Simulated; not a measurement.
# Hg2Yb, PBE: a self-consistent calculation at fixed positions

Program: an electronic-structure code (development build), plane waves with its own PAW datasets. The cell matches entry 1523875 of the Crystallography Open Database, at 1.024 times its volume per atom.

## Input

Lengths are in Å, energies in eV and positions fractional. Keys for the starting density, mixing and convergence are left out.

```yaml
crystal:
  lattice:
    - [2.467286, 4.273465, 0.0]
    - [-2.467286, 4.273465, 0.0]
    - [0.0, 0.0, 3.561842]
  atoms:
    - { symbol: Hg, position: [0.3333, 0.3334, 0.46] }
    - { symbol: Hg, position: [0.6667, 0.6666, 0.54] }
    - { symbol: Yb, position: [0.0, 0.0, 0.0] }
kpoints:
  mp_grid: { grid: [4, 4, 5], shift: [0.0, 0.0, 0.0] }
magnetization:
  spin_polarized: false
scf:
  occupations: { method: gaussian, width: 0.2801 }
  lower_state_search: "off"
hamiltonian:
  pseudopotentials: { kind: paw }
  xc: pbe
basis:
  ecutwfc: 420
```

## Result

- Free energy: -41423.1578 eV per cell, -13807.7193 eV per atom (its zero depends on the PAW datasets)
- Energy extrapolated to zero smearing: -41423.1001 eV per cell
- Valence electrons: 64
- k-points at the start of the run: 27
- Spin: not polarised

Electrons near each atom are the smooth valence density's integral over a sphere (radii in Å: Hg 1.40, Yb 1.40). The spheres may overlap, only waves up to 11 Å⁻¹ are summed, and the values aren't ionic charges.

| Atom | Electrons |
|---|---|
| Hg 1 | 18.65 |
| Hg 2 | 18.65 |
| Yb 3 | 21.97 |

Long-wave Fourier components of the smooth valence density, as the integral over the cell of the density times exp(-iG·r), in electrons:

| h k l | d, Å | Re | Im |
|---|---|---|---|
| 1 0 0 | 4.274 | 3.71 | 0.00 |
| 1 1 0 | 4.274 | 3.71 | 0.00 |
| 0 1 0 | 4.274 | 3.69 | 0.00 |
| 0 0 1 | 3.562 | -9.50 | 0.00 |
| 1 0 1 | 2.736 | 21.7 | 0.00 |
| 1 0 -1 | 2.736 | 31.6 | 0.00 |
| 1 1 1 | 2.736 | 31.6 | 0.00 |
| 1 1 -1 | 2.736 | 21.7 | 0.00 |
| 0 1 1 | 2.736 | 21.7 | 0.00 |
| 0 1 -1 | 2.736 | 31.6 | 0.00 |
| 2 1 0 | 2.467 | 34.9 | 0.00 |
| 1 2 0 | 2.467 | 34.9 | 0.00 |
| 1 -1 0 | 2.467 | 34.9 | 0.00 |
| 2 0 0 | 2.137 | 4.26 | 0.00 |

This state isn't known to be the ground state.
